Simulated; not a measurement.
# Cr4S8Cd2, PBE: a self-consistent calculation at fixed positions

Program: an electronic-structure code (development build), plane waves with its own PAW datasets. The cell matches entry 1541138 of the Crystallography Open Database, at 1.014 times its volume per atom.

## Input

Lengths are in Å, energies in eV and positions fractional. Keys for the starting density, mixing and convergence are left out.

```yaml
crystal:
  lattice:
    - [0.0, 5.131978, 5.131978]
    - [5.131978, 0.0, 5.131978]
    - [5.131978, 5.131978, 0.0]
  atoms:
    - { symbol: Cr, position: [0.625, 0.625, 0.625] }
    - { symbol: Cr, position: [0.125, 0.625, 0.625] }
    - { symbol: Cr, position: [0.625, 0.625, 0.125] }
    - { symbol: Cr, position: [0.625, 0.125, 0.625] }
    - { symbol: S, position: [0.3893, 0.3893, 0.3893] }
    - { symbol: S, position: [0.4179, 0.8607, 0.8607] }
    - { symbol: S, position: [0.3893, 0.3893, 0.8321] }
    - { symbol: S, position: [0.8607, 0.4179, 0.8607] }
    - { symbol: S, position: [0.8321, 0.3893, 0.3893] }
    - { symbol: S, position: [0.8607, 0.8607, 0.8607] }
    - { symbol: S, position: [0.3893, 0.8321, 0.3893] }
    - { symbol: S, position: [0.8607, 0.8607, 0.4179] }
    - { symbol: Cd, position: [0.0, 0.0, 0.0] }
    - { symbol: Cd, position: [0.25, 0.25, 0.25] }
kpoints:
  mp_grid: { grid: [3, 3, 3], shift: [0.0, 0.0, 0.0] }
magnetization:
  spin_polarized: false
scf:
  occupations: { method: fermi_dirac }
  lower_state_search: "off"
hamiltonian:
  pseudopotentials: { kind: paw }
  xc: pbe
basis:
  ecutwfc: 420
```

## Result

- Free energy: -37241.1808 eV per cell, -2660.0843 eV per atom (its zero depends on the PAW datasets)
- Energy extrapolated to zero smearing: -37240.6995 eV per cell
- Valence electrons: 144
- k-points at the start of the run: 4
- Spin: not polarised

Electrons near each atom are the smooth valence density's integral over a sphere (radii in Å: Cr 1.40, S 1.32, Cd 1.40). The spheres may overlap, only waves up to 11 Å⁻¹ are summed, and the values aren't ionic charges.

| Atom | Electrons |
|---|---|
| Cr 1 | 13.37 |
| Cr 2 | 13.37 |
| Cr 3 | 13.37 |
| Cr 4 | 13.37 |
| S 5 | 5.41 |
| S 6 | 5.41 |
| S 7 | 5.41 |
| S 8 | 5.41 |
| S 9 | 5.41 |
| S 10 | 5.41 |
| S 11 | 5.41 |
| S 12 | 5.41 |
| Cd 13 | 18.87 |
| Cd 14 | 18.87 |

Long-wave Fourier components of the smooth valence density, as its integral over the cell times exp(-iG·r), in electrons:

| h k l | d, Å | Re | Im |
|---|---|---|---|
| 0 0 1 | 5.926 | -3.46 | 3.46 |
| 0 1 0 | 5.926 | -3.46 | 3.46 |
| 1 0 0 | 5.926 | -3.46 | 3.46 |
| 1 1 1 | 5.926 | -3.46 | -3.46 |
| 1 1 2 | 3.629 | 30.7 | 0.00 |
| 1 2 1 | 3.629 | 30.7 | 0.00 |
| 1 -1 0 | 3.629 | 30.7 | 0.00 |
| 2 1 1 | 3.629 | 30.7 | 0.00 |
| 0 1 -1 | 3.629 | 30.7 | 0.00 |
| 1 0 -1 | 3.629 | 30.7 | 0.00 |
| 0 2 1 | 3.095 | 26.5 | 26.5 |
| 2 0 1 | 3.095 | 26.5 | 26.5 |
| 0 1 2 | 3.095 | 26.5 | 26.5 |
| 1 0 2 | 3.095 | 26.5 | 26.5 |

This state isn't known to be the ground state.
